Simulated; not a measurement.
# O6Cr2, r2SCAN +U with spin-orbit coupling: a self-consistent calculation at fixed positions

Program: an electronic-structure code (development build), plane waves with its own PAW datasets. The cell matches entry 1535017 of the Crystallography Open Database, at 1.000 times its volume per atom.

## Input

Lengths are in Å, energies in eV and positions fractional. Keys for the starting density, mixing and convergence are left out.

```yaml
crystal:
  lattice:
    - [2.3945, 4.2785, 0.0]
    - [2.3945, -4.2785, 0.0]
    - [0.0, 0.0, -5.743]
  atoms:
    - { symbol: O, position: [0.142, 0.458, 0.75] }
    - { symbol: O, position: [0.458, 0.142, 0.25] }
    - { symbol: Cr, position: [0.9, 0.1, 0.75], spin: 3, spin_axis: [0.0, 0.0, -1.0] }
    - { symbol: Cr, position: [0.1, 0.9, 0.25], spin: 3, spin_axis: [0.0, 0.0, -1.0] }
    - { symbol: O, position: [0.883, 0.883, 0.0] }
    - { symbol: O, position: [0.883, 0.883, 0.5] }
    - { symbol: O, position: [0.658, 0.208, 0.75] }
    - { symbol: O, position: [0.208, 0.658, 0.25] }
kpoints:
  mp_grid: { grid: [4, 4, 3], shift: [0.0, 0.0, 0.0] }
magnetization:
  noncollinear: true
  spin_orbit: true
scf:
  occupations: { method: cold, width: 0.0202 }
hamiltonian:
  pseudopotentials: { kind: paw_fr }
  xc: r2scan
  hubbard:
    projectors: all-electron-ortho-atomic
    sites: [{ species: Cr, l: d, u: 7.49, j: 0.54 }]
basis:
  ecutwfc: 500
```

## Result

- Free energy: -10152.4597 eV per cell, -1269.0575 eV per atom (its zero depends on the PAW datasets)
- Energy extrapolated to zero smearing: -10152.4597 eV per cell
- Valence electrons: 64
- k-points at the start of the run: 20
- Spin: spinor wavefunctions
- Total spin moment of the cell: about (0.0, 0.0, 0.0) μB

Electrons near each atom are the smooth valence density's integral over a sphere (radii in Å: O 0.95, Cr 1.40). The spheres may overlap, only waves up to 11 Å⁻¹ are summed, and the values aren't ionic charges. The spin moments are the program's own, under a smooth weight round each atom that overlaps its neighbours', so an atom can show some of a neighbour's spin and they needn't add up to the total.

| Atom | Electrons | Spin moment (x, y, z), μB |
|---|---|---|
| O 1 | 5.78 | 0.00, 0.00, 0.24 |
| O 2 | 5.78 | 0.00, 0.00, 0.24 |
| Cr 3 | 17.00 | 0.00, 0.00, -0.78 |
| Cr 4 | 17.00 | 0.00, 0.00, -0.78 |
| O 5 | 5.78 | 0.00, 0.00, -0.06 |
| O 6 | 5.78 | 0.00, 0.00, -0.06 |
| O 7 | 5.76 | 0.00, 0.00, 0.26 |
| O 8 | 5.76 | 0.00, 0.00, 0.26 |

Eigenvalues of the Hubbard occupation matrices (spin and orbital together):

- Cr 3 3d: 0.21 0.28 0.33 0.34 0.41 0.44 0.48 0.49 0.53 0.74
- Cr 4 3d: 0.21 0.28 0.33 0.34 0.41 0.44 0.48 0.49 0.53 0.74

Long-wave Fourier components of the smooth valence density, as its integral over the cell times exp(-iG·r), in electrons:

| h k l | d, Å | Re | Im |
|---|---|---|---|
| 1 -1 0 | 4.279 | 3.16 | 0.00 |
| 0 1 0 | 4.179 | 21.9 | 1.00 |
| 1 0 0 | 4.179 | 21.9 | 1.00 |
| 1 -1 1 | 3.431 | -24.5 | 0.00 |
| 1 -1 -1 | 3.431 | 24.5 | 0.00 |
| 0 1 1 | 3.379 | 17.6 | -3.74 |
| 0 1 -1 | 3.379 | -17.6 | 3.74 |
| 1 0 1 | 3.379 | -17.6 | 3.74 |
| 1 0 -1 | 3.379 | 17.6 | -3.74 |
| 0 0 2 | 2.872 | -26.2 | 0.00 |
| 1 -2 0 | 2.451 | 6.00 | -13.5 |
| 2 -1 0 | 2.451 | 6.00 | 13.5 |
| 1 1 0 | 2.394 | 15.2 | 17.2 |
| 1 -1 2 | 2.384 | 12.8 | 0.00 |

This state isn't known to be the ground state.
